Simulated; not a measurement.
# SrFHGa, r2SCAN: a self-consistent calculation at fixed positions

Program: an electronic-structure code (development build), plane waves with its own PAW datasets. The cell is a known structure type with other elements put in, at an estimated volume. It was generated, and needn't be a real material.

## Input

Lengths are in Å, energies in eV and positions fractional. Keys for the starting density, mixing and convergence are left out.

```yaml
crystal:
  lattice:
    - [4.1822, 0.0, 0.0]
    - [-2.0911, 3.621896, 0.0]
    - [0.0, 0.0, 4.84299]
  atoms:
    - { symbol: Sr, position: [0.0, 0.0, 0.0] }
    - { symbol: F, position: [0.3333, 0.6667, 0.4521] }
    - { symbol: H, position: [0.6667, 0.3333, 0.9366] }
    - { symbol: Ga, position: [0.6667, 0.3333, 0.6006] }
kpoints:
  mp_grid: { grid: [5, 5, 4], shift: [0.0, 0.0, 0.0] }
magnetization:
  spin_polarized: false
scf:
  occupations: { method: fermi_dirac, width: 0.012 }
  lower_state_search: "off"
hamiltonian:
  pseudopotentials: { kind: paw }
  xc: r2scan
basis:
  ecutwfc: 500
```

## Result

- Free energy: -8171.2033 eV per cell, -2042.8008 eV per atom (its zero depends on the PAW datasets)
- Energy extrapolated to zero smearing: -8171.2024 eV per cell
- Valence electrons: 31
- k-points at the start of the run: 33
- Spin: not polarised

Electrons near each atom are the smooth valence density's integral over a sphere (radii in Å: Sr 1.40, F 0.96, H 0.66, Ga 1.40). The spheres may overlap, only waves up to 11 Å⁻¹ are summed, and the values aren't ionic charges.

| Atom | Electrons |
|---|---|
| Sr 1 | 8.03 |
| F 2 | 6.64 |
| H 3 | 0.73 |
| Ga 4 | 11.97 |

Long-wave Fourier components of the smooth valence density, as its integral over the cell times exp(-iG·r), in electrons:

| h k l | d, Å | Re | Im |
|---|---|---|---|
| 0 0 1 | 4.843 | -7.40 | 4.91 |
| 0 1 0 | 3.622 | -2.82 | -4.18 |
| 1 0 0 | 3.622 | -2.82 | 4.18 |
| 1 -1 0 | 3.622 | -2.83 | -4.18 |
| 0 1 1 | 2.901 | 16.4 | -0.81 |
| 0 1 -1 | 2.901 | 4.10 | 3.07 |
| 1 0 1 | 2.901 | 4.10 | -3.07 |
| 1 0 -1 | 2.901 | 16.4 | 0.81 |
| 1 -1 1 | 2.901 | 16.4 | -0.81 |
| 1 -1 -1 | 2.901 | 4.11 | 3.07 |
| 0 0 2 | 2.421 | 10.2 | -4.36 |
| 1 1 0 | 2.091 | 14.5 | 0.00 |
| 1 -2 0 | 2.091 | 14.5 | 0.00 |
| 2 -1 0 | 2.091 | 14.5 | 0.00 |

This state isn't known to be the ground state.
